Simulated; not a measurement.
# InSb, r2SCAN: a self-consistent calculation at fixed positions

Program: an electronic-structure code (development build), plane waves with its own PAW datasets. The cell is a known structure type with other elements put in, at an estimated volume. It was generated, and needn't be a real material.

## Input

Lengths are in Å, energies in eV and positions fractional. Keys for the starting density, mixing and convergence are left out.

```yaml
crystal:
  lattice:
    - [0.0, 2.785249, 2.785249]
    - [2.785249, 0.0, 2.785249]
    - [2.785249, 2.785249, 0.0]
  atoms:
    - { symbol: In, position: [0.0, 0.0, 0.0] }
    - { symbol: Sb, position: [0.5, 0.5, 0.5] }
kpoints:
  mp_grid: { grid: [6, 6, 6], shift: [0.0, 0.0, 0.0] }
magnetization:
  spin_polarized: false
scf:
  occupations: { method: cold, width: 0.2246 }
  lower_state_search: "off"
hamiltonian:
  pseudopotentials: { kind: paw }
  xc: r2scan
basis:
  ecutwfc: 500
```

## Result

- Free energy: -12110.1694 eV per cell, -6055.0847 eV per atom (its zero depends on the PAW datasets)
- Energy extrapolated to zero smearing: -12110.1691 eV per cell
- Valence electrons: 28
- k-points at the start of the run: 16
- Spin: not polarised

Electrons near each atom are the smooth valence density's integral over a sphere (radii in Å: In 1.40, Sb 1.40). The spheres may overlap, only waves up to 11 Å⁻¹ are summed, and the values aren't ionic charges.

| Atom | Electrons |
|---|---|
| In 1 | 11.72 |
| Sb 2 | 13.42 |

Long-wave Fourier components of the smooth valence density, as its integral over the cell times exp(-iG·r), in electrons:

| h k l | d, Å | Re | Im |
|---|---|---|---|
| 0 0 1 | 3.216 | -1.42 | 0.00 |
| 0 1 0 | 3.216 | -1.42 | 0.00 |
| 1 0 0 | 3.216 | -1.42 | 0.00 |
| 1 1 1 | 3.216 | -1.42 | 0.00 |
| 0 1 1 | 2.785 | 15.4 | 0.00 |
| 1 0 1 | 2.785 | 15.4 | 0.00 |
| 1 1 0 | 2.785 | 15.4 | 0.00 |
| 0 1 -1 | 1.970 | 10.3 | 0.00 |
| 1 0 -1 | 1.970 | 10.3 | 0.00 |
| 1 1 2 | 1.970 | 10.3 | 0.00 |
| 1 2 1 | 1.970 | 10.3 | 0.00 |
| 1 -1 0 | 1.970 | 10.3 | 0.00 |
| 2 1 1 | 1.970 | 10.3 | 0.00 |
| 1 1 -1 | 1.680 | -1.05 | 0.00 |

This state isn't known to be the ground state.
